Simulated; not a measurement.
# La2O6Mn2, r2SCAN: a self-consistent calculation at fixed positions

Program: an electronic-structure code (development build), plane waves with its own PAW datasets. The cell matches entry 1521791 of the Crystallography Open Database, at 0.976 times its volume per atom.

## Input

Lengths are in Å, energies in eV and positions fractional. Keys for the starting density, mixing and convergence are left out.

```yaml
crystal:
  lattice:
    - [2.742845, 1.58358, 4.417841]
    - [-2.742845, 1.58358, 4.417841]
    - [0.0, -3.167161, 4.417841]
  atoms:
    - { symbol: La, position: [0.25, 0.25, 0.25], spin: 0.6 }
    - { symbol: La, position: [0.75, 0.75, 0.75], spin: 0.6 }
    - { symbol: O, position: [0.7052, 0.7948, 0.25], spin: 0.6 }
    - { symbol: O, position: [0.25, 0.7052, 0.7948], spin: 0.6 }
    - { symbol: O, position: [0.7948, 0.25, 0.7052], spin: 0.6 }
    - { symbol: O, position: [0.2948, 0.2052, 0.75], spin: 0.6 }
    - { symbol: O, position: [0.75, 0.2948, 0.2052], spin: 0.6 }
    - { symbol: O, position: [0.2052, 0.75, 0.2948], spin: 0.6 }
    - { symbol: Mn, position: [0.0, 0.0, 0.0], spin: 3.89 }
    - { symbol: Mn, position: [0.5, 0.5, 0.5], spin: -3.89 }
kpoints:
  mp_grid: { grid: [4, 4, 4], shift: [0.0, 0.0, 0.0] }
magnetization:
  spin_polarized: true
scf:
  occupations: { method: fermi_dirac }
hamiltonian:
  pseudopotentials: { kind: paw }
  xc: r2scan
basis:
  ecutwfc: 500
```

## Result

- Free energy: -23763.1470 eV per cell, -2376.3147 eV per atom (its zero depends on the PAW datasets)
- Valence electrons: 88
- Spin: collinear
- Total spin moment of the cell: about -8.0 μB

Electrons near each atom are the smooth valence density's integral over a sphere (radii in Å: La 1.40, O 0.95, Mn 1.40). The spheres may overlap, only waves up to 11 Å⁻¹ are summed, and the values aren't ionic charges. The spin moments are the program's own, from other spheres that don't overlap.

| Atom | Electrons | Spin moment, μB |
|---|---|---|
| La 1 | 8.14 | -0.01 |
| La 2 | 8.14 | -0.01 |
| O 3 | 5.78 | -0.05 |
| O 4 | 5.78 | -0.05 |
| O 5 | 5.78 | -0.05 |
| O 6 | 5.78 | -0.05 |
| O 7 | 5.78 | -0.05 |
| O 8 | 5.78 | -0.05 |
| Mn 9 | 15.50 | -3.32 |
| Mn 10 | 15.50 | -3.32 |

Long-wave Fourier components of the smooth valence density, as its integral over the cell times exp(-iG·r), in electrons:

| h k l | d, Å | Re | Im |
|---|---|---|---|
| 1 0 1 | 3.861 | 21.4 | 0.00 |
| 1 1 0 | 3.861 | 21.4 | 0.00 |
| 0 1 1 | 3.861 | 21.4 | 0.00 |
| 1 -1 0 | 2.743 | 17.0 | 0.00 |
| 0 1 -1 | 2.743 | 17.0 | 0.00 |
| 1 0 -1 | 2.743 | 17.0 | 0.00 |
| 2 1 1 | 2.718 | 18.2 | 0.00 |
| 1 2 1 | 2.718 | 18.2 | 0.00 |
| 1 1 2 | 2.718 | 18.2 | 0.00 |
| 2 0 1 | 2.330 | -8.08 | 0.00 |
| 2 1 0 | 2.330 | 8.08 | 0.00 |
| 0 2 1 | 2.330 | 8.08 | 0.00 |
| 1 0 2 | 2.330 | 8.08 | 0.00 |
| 1 2 0 | 2.330 | -8.08 | 0.00 |

This state isn't known to be the ground state.
